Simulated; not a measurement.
# Ti6C4Al2, a composed functional: a self-consistent calculation at fixed positions

Program: an electronic-structure code (development build), plane waves with its own PAW datasets. The cell is strained, with displaced atoms. It was generated, and needn't be a real material.

## Input

Lengths are in Å, energies in eV and positions fractional. Keys for the starting density, mixing and convergence are left out.

```yaml
crystal:
  lattice:
    - [1.527717, 2.619856, -0.005718]
    - [-1.52229, 2.616722, -0.010705]
    - [0.030406, -0.057809, 18.617229]
  atoms:
    - { symbol: Ti, position: [0.912941, 0.069986, 0.99565] }
    - { symbol: Ti, position: [0.94087, 0.9889, 0.498469] }
    - { symbol: C, position: [0.383682, 0.286991, 0.569507] }
    - { symbol: C, position: [0.665142, 0.661959, 0.065973] }
    - { symbol: C, position: [0.298345, 0.381859, 0.930054] }
    - { symbol: C, position: [0.615007, 0.689174, 0.439282] }
    - { symbol: Ti, position: [0.368948, 0.359223, 0.139058] }
    - { symbol: Ti, position: [0.692782, 0.648265, 0.639131] }
    - { symbol: Ti, position: [0.361556, 0.300951, 0.378891] }
    - { symbol: Ti, position: [0.717126, 0.675389, 0.871864] }
    - { symbol: Al, position: [0.031387, 0.079965, 0.251844] }
    - { symbol: Al, position: [0.993982, 0.026271, 0.760935] }
kpoints:
  mp_grid: { grid: [7, 7, 1], shift: [0.5, 0.5, 0.5] }
magnetization:
  spin_polarized: false
scf:
  occupations: { method: fermi_dirac, width: 0.0141 }
  lower_state_search: "off"
hamiltonian:
  pseudopotentials: { kind: paw }
  xc: { exchange: r2scan, correlation: pbesol }
basis:
  ecutwfc: 500
```

## Result

- Free energy: -17150.8006 eV per cell, -1429.2334 eV per atom (its zero depends on the PAW datasets)
- Energy extrapolated to zero smearing: -17150.7994 eV per cell
- Valence electrons: 94
- k-points at the start of the run: 25
- Spin: not polarised

Electrons near each atom are the smooth valence density's integral over a sphere (radii in Å: Ti 1.40, C 1.06, Al 1.40). The spheres may overlap, only waves up to 11 Å⁻¹ are summed, and the values aren't ionic charges.

| Atom | Electrons |
|---|---|
| Ti 1 | 11.60 |
| Ti 2 | 11.80 |
| C 3 | 3.95 |
| C 4 | 3.92 |
| C 5 | 4.19 |
| C 6 | 4.23 |
| Ti 7 | 11.09 |
| Ti 8 | 11.07 |
| Ti 9 | 11.40 |
| Ti 10 | 11.57 |
| Al 11 | 2.17 |
| Al 12 | 2.23 |

Long-wave Fourier components of the smooth valence density, as its integral over the cell times exp(-iG·r), in electrons:

| h k l | d, Å | Re | Im |
|---|---|---|---|
| 0 0 1 | 18.617 | -0.26 | 0.87 |
| 0 0 2 | 9.308 | 23.8 | 1.42 |
| 0 0 3 | 6.206 | -1.76 | -0.11 |
| 0 0 4 | 4.654 | -16.1 | 7.67 |
| 0 0 5 | 3.723 | 1.05 | -1.24 |
| 0 0 6 | 3.103 | 12.9 | 0.28 |
| 0 0 7 | 2.660 | 1.08 | 1.06 |
| 1 0 0 | 2.638 | -4.86 | 8.28 |
| 0 1 0 | 2.633 | -3.93 | -2.42 |
| 1 1 0 | 2.618 | -3.52 | 5.60 |
| 1 0 -1 | 2.612 | 15.3 | -1.92 |
| 1 0 1 | 2.612 | -12.0 | 5.62 |
| 0 1 -1 | 2.609 | 10.7 | -0.42 |
| 0 1 1 | 2.605 | -15.8 | -1.49 |

This state isn't known to be the ground state.
